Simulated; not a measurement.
# CRh2B2Ce, a composed functional: a self-consistent calculation at fixed positions

Program: an electronic-structure code (development build), plane waves with its own PAW datasets. The cell is a slab in vacuum. It was generated, and needn't be a real material.

## Input

Lengths are in Å, energies in eV and positions fractional. Keys for the starting density, mixing and convergence are left out.

```yaml
crystal:
  lattice:
    - [3.853736, 0.0, 0.0]
    - [-0.090289, 3.857149, 0.0]
    - [0.0, 0.0, 20.67153832]
  atoms:
    - { symbol: C, position: [0.08551, 0.929718, 0.41119339] }
    - { symbol: Rh, position: [0.045435, 0.405655, 0.53740698] }
    - { symbol: Rh, position: [0.524094, 0.937547, 0.53733857] }
    - { symbol: B, position: [0.563927, 0.421463, 0.58880661] }
    - { symbol: B, position: [0.015574, 0.950815, 0.48299608] }
    - { symbol: Ce, position: [0.598154, 0.451593, 0.41192398] }
kpoints:
  mp_grid: { grid: [5, 5, 1], shift: [0.0, 0.5, 0.0] }
magnetization:
  spin_polarized: false
scf:
  occupations: { method: fermi_dirac }
  lower_state_search: "off"
hamiltonian:
  pseudopotentials: { kind: paw }
  xc: { exchange: { rpbe: 0.2, rpw86: 0.8 }, correlation: lda }
efield:
  axis: 3
  dipole_correction: true
basis:
  ecutwfc: 420
```

## Result

- Free energy: -20253.2540 eV per cell, -3375.5423 eV per atom (its zero depends on the PAW datasets)
- Energy extrapolated to zero smearing: -20253.1455 eV per cell
- Valence electrons: 56
- k-points at the start of the run: 13
- Spin: not polarised

Electrons near each atom are the smooth valence density's integral over a sphere (radii in Å: C 1.06, Rh 1.40, B 1.15, Ce 1.40). The spheres may overlap, only waves up to 11 Å⁻¹ are summed, and the values aren't ionic charges.

| Atom | Electrons |
|---|---|
| C 1 | 3.86 |
| Rh 2 | 16.54 |
| Rh 3 | 16.51 |
| B 4 | 2.65 |
| B 5 | 3.41 |
| Ce 6 | 9.29 |

Long-wave Fourier components of the smooth valence density, as its integral over the cell times exp(-iG·r), in electrons:

| h k l | d, Å | Re | Im |
|---|---|---|---|
| 0 0 1 | 20.672 | -51.5 | 0.86 |
| 0 0 2 | 10.336 | 39.6 | -3.45 |
| 0 0 3 | 6.891 | -24.5 | 8.32 |
| 0 0 4 | 5.168 | 10.5 | -14.5 |
| 0 0 5 | 4.134 | -0.57 | 20.3 |
| 0 1 0 | 3.857 | -1.79 | -3.07 |
| 1 0 0 | 3.853 | -2.59 | 0.97 |
| 0 1 1 | 3.792 | 1.88 | 3.70 |
| 0 1 -1 | 3.792 | 0.37 | 1.89 |
| 1 0 1 | 3.788 | 3.02 | -0.49 |
| 1 0 -1 | 3.788 | 0.94 | -0.72 |
| 0 1 2 | 3.614 | -0.82 | -3.55 |
| 0 1 -2 | 3.614 | 1.93 | -0.56 |
| 1 0 2 | 3.610 | -2.22 | -0.42 |

This state isn't known to be the ground state.
